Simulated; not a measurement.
# Sb4As2O6Br4, PBE: a self-consistent calculation at fixed positions

Program: an electronic-structure code (development build), plane waves with its own PAW datasets. The cell is a known structure type with other elements put in, then strained and with its atoms displaced. It was generated, and needn't be a real material.

## Input

Lengths are in Å, energies in eV and positions fractional. Keys for the starting density, mixing and convergence are left out.

```yaml
crystal:
  lattice:
    - [6.494995, 0.003171, 0.002895]
    - [0.002734, 5.611323, 0.00646]
    - [-0.109197, 0.01081, 9.414742]
  atoms:
    - { symbol: Sb, position: [0.287796, 0.248131, 0.446794] }
    - { symbol: Sb, position: [0.721058, 0.742477, 0.54652] }
    - { symbol: Sb, position: [0.532229, 0.281155, 0.842605] }
    - { symbol: Sb, position: [0.469455, 0.754494, 0.160865] }
    - { symbol: As, position: [0.76621, 0.259559, 0.311747] }
    - { symbol: As, position: [0.228405, 0.766431, 0.686545] }
    - { symbol: O, position: [0.743141, 0.223034, 0.116494] }
    - { symbol: O, position: [0.277518, 0.75974, 0.878168] }
    - { symbol: O, position: [0.605973, 0.029459, 0.363299] }
    - { symbol: O, position: [0.423552, 0.502708, 0.646693] }
    - { symbol: O, position: [0.420845, 0.989588, 0.642596] }
    - { symbol: O, position: [0.593586, 0.488866, 0.341689] }
    - { symbol: Br, position: [0.235522, 0.24533, 0.096617] }
    - { symbol: Br, position: [0.759665, 0.743991, 0.909571] }
    - { symbol: Br, position: [0.879981, 0.238615, 0.660187] }
    - { symbol: Br, position: [0.115818, 0.764902, 0.337848] }
kpoints:
  mp_grid: { grid: [3, 3, 2], shift: [0.5, 0.5, 0.0] }
magnetization:
  spin_polarized: false
scf:
  occupations: { method: fermi_dirac }
  lower_state_search: "off"
hamiltonian:
  pseudopotentials: { kind: paw }
  xc: pbe
basis:
  ecutwfc: 420
```

## Result

- Free energy: -50181.7066 eV per cell, -3136.3567 eV per atom (its zero depends on the PAW datasets)
- Energy extrapolated to zero smearing: -50181.6010 eV per cell
- Valence electrons: 154
- k-points at the start of the run: 10
- Spin: not polarised

Electrons near each atom are the smooth valence density's integral over a sphere (radii in Å: Sb 1.40, As 1.40, O 0.95, Br 1.40). The spheres may overlap, only waves up to 11 Å⁻¹ are summed, and the values aren't ionic charges.

| Atom | Electrons |
|---|---|
| Sb 1 | 12.66 |
| Sb 2 | 12.66 |
| Sb 3 | 12.63 |
| Sb 4 | 12.62 |
| As 5 | 15.38 |
| As 6 | 14.63 |
| O 7 | 5.53 |
| O 8 | 5.55 |
| O 9 | 5.70 |
| O 10 | 5.57 |
| O 11 | 5.62 |
| O 12 | 5.71 |
| Br 13 | 5.95 |
| Br 14 | 5.95 |
| Br 15 | 6.03 |
| Br 16 | 6.03 |

Long-wave Fourier components of the smooth valence density, as its integral over the cell times exp(-iG·r), in electrons:

| h k l | d, Å | Re | Im |
|---|---|---|---|
| 0 0 1 | 9.415 | -23.8 | -0.99 |
| 1 0 0 | 6.495 | -38.2 | 1.88 |
| 0 1 0 | 5.611 | 0.13 | -0.78 |
| 1 0 -1 | 5.374 | -19.2 | -0.11 |
| 1 0 1 | 5.318 | 14.7 | -0.99 |
| 0 1 1 | 4.825 | -17.7 | -0.44 |
| 0 1 -1 | 4.815 | 15.6 | 1.10 |
| 0 0 2 | 4.707 | -13.4 | 0.43 |
| 1 1 0 | 4.248 | 17.3 | -1.91 |
| 1 -1 0 | 4.244 | -12.0 | -3.28 |
| 1 -1 -1 | 3.882 | -22.0 | 0.95 |
| 1 1 -1 | 3.880 | 21.2 | -2.43 |
| 1 1 1 | 3.864 | 0.47 | 1.02 |
| 1 -1 1 | 3.856 | 3.68 | 3.87 |

This state isn't known to be the ground state.
